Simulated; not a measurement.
# Ag2Tb, PBE +U: a self-consistent calculation at fixed positions

Program: an electronic-structure code (development build), plane waves with its own PAW datasets. The cell is strained, with displaced atoms. It was generated, and needn't be a real material.

## Input

Lengths are in Å, energies in eV and positions fractional. Keys for the starting density, mixing and convergence are left out.

```yaml
crystal:
  lattice:
    - [0.008499, 3.766549, -0.060086]
    - [3.837053, 0.008499, -0.073186]
    - [2.014047, 1.962457, -4.710428]
  atoms:
    - { symbol: Ag, position: [0.411774, 0.312892, 0.336722], spin: 0.0 }
    - { symbol: Ag, position: [0.676624, 0.756971, 0.631001], spin: 0.0 }
    - { symbol: Tb, position: [0.056468, 0.963857, 0.046769], spin: 6.0 }
kpoints:
  mp_grid: { grid: [5, 5, 4], shift: [0.5, 0.5, 0.0] }
magnetization:
  spin_polarized: true
scf:
  occupations: { method: methfessel_paxton, width: 0.0251 }
hamiltonian:
  pseudopotentials: { kind: paw }
  xc: pbe
  hubbard:
    projectors: all-electron-ortho-atomic
    sites: [{ species: Tb, l: f, u_eff: 5.0 }]
basis:
  ecutwfc: 420
```

## Result

- Free energy: -25124.7492 eV per cell, -8374.9164 eV per atom (its zero depends on the PAW datasets)
- Energy extrapolated to zero smearing: -25124.7491 eV per cell
- Valence electrons: 57
- k-points at the start of the run: 51
- Spin: collinear
- Total spin moment of the cell: about 6.2 μB

Electrons near each atom are the smooth valence density's integral over a sphere (radii in Å: Ag 1.40, Tb 1.40). The spheres may overlap, only waves up to 11 Å⁻¹ are summed, and the values aren't ionic charges. The spin moments are the program's own, from other spheres that don't overlap.

| Atom | Electrons | Spin moment, μB |
|---|---|---|
| Ag 1 | 18.17 | -0.01 |
| Ag 2 | 18.13 | -0.01 |
| Tb 3 | 16.70 | 6.05 |

Eigenvalues of the Hubbard occupation matrices (spin up; spin down):

- Tb 3 4f: 1.00 1.00 1.00 1.00 1.00 1.00 1.00; 0.00 0.00 0.00 0.01 0.01 0.01 1.00

Long-wave Fourier components of the smooth valence density, as its integral over the cell times exp(-iG·r), in electrons:

| h k l | d, Å | Re | Im |
|---|---|---|---|
| 0 0 1 | 4.639 | -4.79 | -6.24 |
| 0 1 1 | 3.593 | -6.25 | 1.40 |
| 1 0 1 | 3.528 | 5.10 | -6.83 |
| 0 1 0 | 3.497 | 7.63 | 3.94 |
| 1 0 0 | 3.451 | -6.12 | 0.75 |
| 1 1 1 | 2.691 | 30.8 | -13.2 |
| 1 -1 0 | 2.682 | 28.1 | -6.84 |
| 0 1 2 | 2.454 | 30.0 | -3.70 |
| 1 0 2 | 2.428 | 24.3 | -9.06 |
| 1 1 2 | 2.380 | -4.57 | -2.60 |
| 0 1 -1 | 2.363 | 25.2 | -1.15 |
| 1 0 -1 | 2.353 | 27.9 | -8.06 |
| 1 -1 -1 | 2.326 | 7.12 | -2.34 |
| 0 0 2 | 2.320 | 2.15 | -6.19 |

This state isn't known to be the ground state. An open f shell has many self-consistent states, and a run often ends in a higher one.
